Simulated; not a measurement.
# F7Zn2Hg2, r2SCAN: a self-consistent calculation at fixed positions

Program: an electronic-structure code (development build), plane waves with its own PAW datasets. The cell is a known structure type with other elements put in, at an estimated volume. It was generated, and needn't be a real material.

## Input

Lengths are in Å, energies in eV and positions fractional. Keys for the starting density, mixing and convergence are left out.

```yaml
crystal:
  lattice:
    - [3.85682, 4.695236, 0.0]
    - [3.85682, -4.695236, 0.0]
    - [1.755676, 0.0, -5.317398]
  atoms:
    - { symbol: F, position: [0.4091, 0.4091, 0.795] }
    - { symbol: F, position: [0.5909, 0.5909, 0.205] }
    - { symbol: F, position: [0.367, 0.0632, 0.2915] }
    - { symbol: F, position: [0.9368, 0.633, 0.7085] }
    - { symbol: F, position: [0.633, 0.9368, 0.7085] }
    - { symbol: F, position: [0.0632, 0.367, 0.2915] }
    - { symbol: Zn, position: [0.3158, 0.6842, 0.5] }
    - { symbol: Zn, position: [0.6842, 0.3158, 0.5] }
    - { symbol: Hg, position: [0.2174, 0.2174, 0.0951] }
    - { symbol: Hg, position: [0.7826, 0.7826, 0.9049] }
    - { symbol: F, position: [0.0, 0.0, 0.0] }
kpoints:
  mp_grid: { grid: [3, 3, 4], shift: [0.5, 0.5, 0.0] }
magnetization:
  spin_polarized: false
scf:
  occupations: { method: cold, width: 0.1826 }
  lower_state_search: "off"
hamiltonian:
  pseudopotentials: { kind: paw }
  xc: r2scan
basis:
  ecutwfc: 500
```

## Result

- Free energy: -39961.3465 eV per cell, -3632.8497 eV per atom (its zero depends on the PAW datasets)
- Energy extrapolated to zero smearing: -39961.3397 eV per cell
- Valence electrons: 113
- k-points at the start of the run: 14
- Spin: not polarised

Electrons near each atom are the smooth valence density's integral over a sphere (radii in Å: F 0.96, Zn 1.40, Hg 1.40). The spheres may overlap, only waves up to 11 Å⁻¹ are summed, and the values aren't ionic charges.

| Atom | Electrons |
|---|---|
| F 1 | 6.80 |
| F 2 | 6.80 |
| F 3 | 6.85 |
| F 4 | 6.85 |
| F 5 | 6.85 |
| F 6 | 6.85 |
| Zn 7 | 10.60 |
| Zn 8 | 10.60 |
| Hg 9 | 20.06 |
| Hg 10 | 20.06 |
| F 11 | 6.91 |

Long-wave Fourier components of the smooth valence density, as its integral over the cell times exp(-iG·r), in electrons:

| h k l | d, Å | Re | Im |
|---|---|---|---|
| 0 1 0 | 5.776 | -2.57 | 0.00 |
| 1 0 0 | 5.776 | -2.57 | 0.00 |
| 0 0 1 | 5.317 | 10.7 | 0.00 |
| 1 -1 0 | 4.695 | 29.5 | 0.00 |
| 0 1 1 | 4.506 | -8.92 | 0.00 |
| 1 0 1 | 4.506 | -8.92 | 0.00 |
| 1 1 0 | 3.662 | -18.8 | 0.00 |
| 1 1 1 | 3.587 | -53.1 | 0.00 |
| 1 -1 1 | 3.519 | 46.5 | 0.00 |
| 1 -1 -1 | 3.519 | 46.5 | 0.00 |
| 0 1 -1 | 3.504 | 36.4 | 0.00 |
| 1 0 -1 | 3.504 | 36.4 | 0.00 |
| 0 2 0 | 2.888 | -16.8 | 0.00 |
| 2 0 0 | 2.888 | -16.8 | 0.00 |

This state isn't known to be the ground state.
